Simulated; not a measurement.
# Cu2Ti4S8, PBE: a self-consistent calculation at fixed positions

Program: an electronic-structure code (development build), plane waves with its own PAW datasets. The cell is strained, with displaced atoms. It was generated, and needn't be a real material.

## Input

Lengths are in Å, energies in eV and positions fractional. Keys for the starting density, mixing and convergence are left out.

```yaml
crystal:
  lattice:
    - [0.01343, 4.833322, 4.866077]
    - [4.891175, -0.013776, 4.893284]
    - [4.877857, 4.847212, -0.000459]
  atoms:
    - { symbol: Cu, position: [0.106199, 0.142716, 0.135067] }
    - { symbol: Cu, position: [0.866451, 0.890446, 0.880875] }
    - { symbol: Ti, position: [0.505662, 0.494635, 0.510246] }
    - { symbol: Ti, position: [0.013773, 0.470706, 0.500387] }
    - { symbol: Ti, position: [0.493426, 0.508451, 0.992882] }
    - { symbol: Ti, position: [0.509985, 0.998824, 0.493662] }
    - { symbol: S, position: [0.255584, 0.243703, 0.280386] }
    - { symbol: S, position: [0.245749, 0.77733, 0.737167] }
    - { symbol: S, position: [0.297955, 0.226601, 0.724047] }
    - { symbol: S, position: [0.737911, 0.276444, 0.723667] }
    - { symbol: S, position: [0.722624, 0.280968, 0.264392] }
    - { symbol: S, position: [0.789724, 0.735007, 0.724364] }
    - { symbol: S, position: [0.268993, 0.747531, 0.24719] }
    - { symbol: S, position: [0.732587, 0.736764, 0.271511] }
kpoints:
  mp_grid: { grid: [3, 3, 3], shift: [0.0, 0.5, 0.5] }
magnetization:
  spin_polarized: false
scf:
  occupations: { method: fermi_dirac }
  lower_state_search: "off"
hamiltonian:
  pseudopotentials: { kind: paw }
  xc: pbe
basis:
  ecutwfc: 420
```

## Result

- Free energy: -30479.7912 eV per cell, -2177.1279 eV per atom (its zero depends on the PAW datasets)
- Energy extrapolated to zero smearing: -30479.6734 eV per cell
- Valence electrons: 134
- k-points at the start of the run: 14
- Spin: not polarised

Electrons near each atom are the smooth valence density's integral over a sphere (radii in Å: Cu 1.40, Ti 1.40, S 1.32). The spheres may overlap, only waves up to 11 Å⁻¹ are summed, and the values aren't ionic charges.

| Atom | Electrons |
|---|---|
| Cu 1 | 18.91 |
| Cu 2 | 19.12 |
| Ti 3 | 11.60 |
| Ti 4 | 11.31 |
| Ti 5 | 11.02 |
| Ti 6 | 11.40 |
| S 7 | 5.71 |
| S 8 | 5.60 |
| S 9 | 5.61 |
| S 10 | 5.75 |
| S 11 | 5.68 |
| S 12 | 5.50 |
| S 13 | 5.48 |
| S 14 | 5.62 |

Long-wave Fourier components of the smooth valence density, as its integral over the cell times exp(-iG·r), in electrons:

| h k l | d, Å | Re | Im |
|---|---|---|---|
| 0 1 0 | 5.642 | 3.36 | -3.94 |
| 0 0 1 | 5.622 | -0.55 | -0.56 |
| 1 1 1 | 5.621 | -4.43 | 3.33 |
| 1 0 0 | 5.600 | 2.57 | 1.87 |
| 1 1 0 | 4.880 | 1.02 | -1.68 |
| 0 1 1 | 4.878 | -0.65 | 3.66 |
| 1 0 1 | 4.847 | 0.91 | -0.27 |
| 1 2 1 | 3.459 | -29.7 | 3.01 |
| 0 1 -1 | 3.449 | 30.6 | 1.50 |
| 1 0 -1 | 3.440 | 30.6 | 2.77 |
| 1 1 2 | 3.438 | -30.7 | 1.95 |
| 1 -1 0 | 3.438 | 30.2 | 3.90 |
| 2 1 1 | 3.429 | -30.4 | -2.16 |
| 1 2 0 | 2.950 | -34.2 | 5.16 |

This state isn't known to be the ground state.
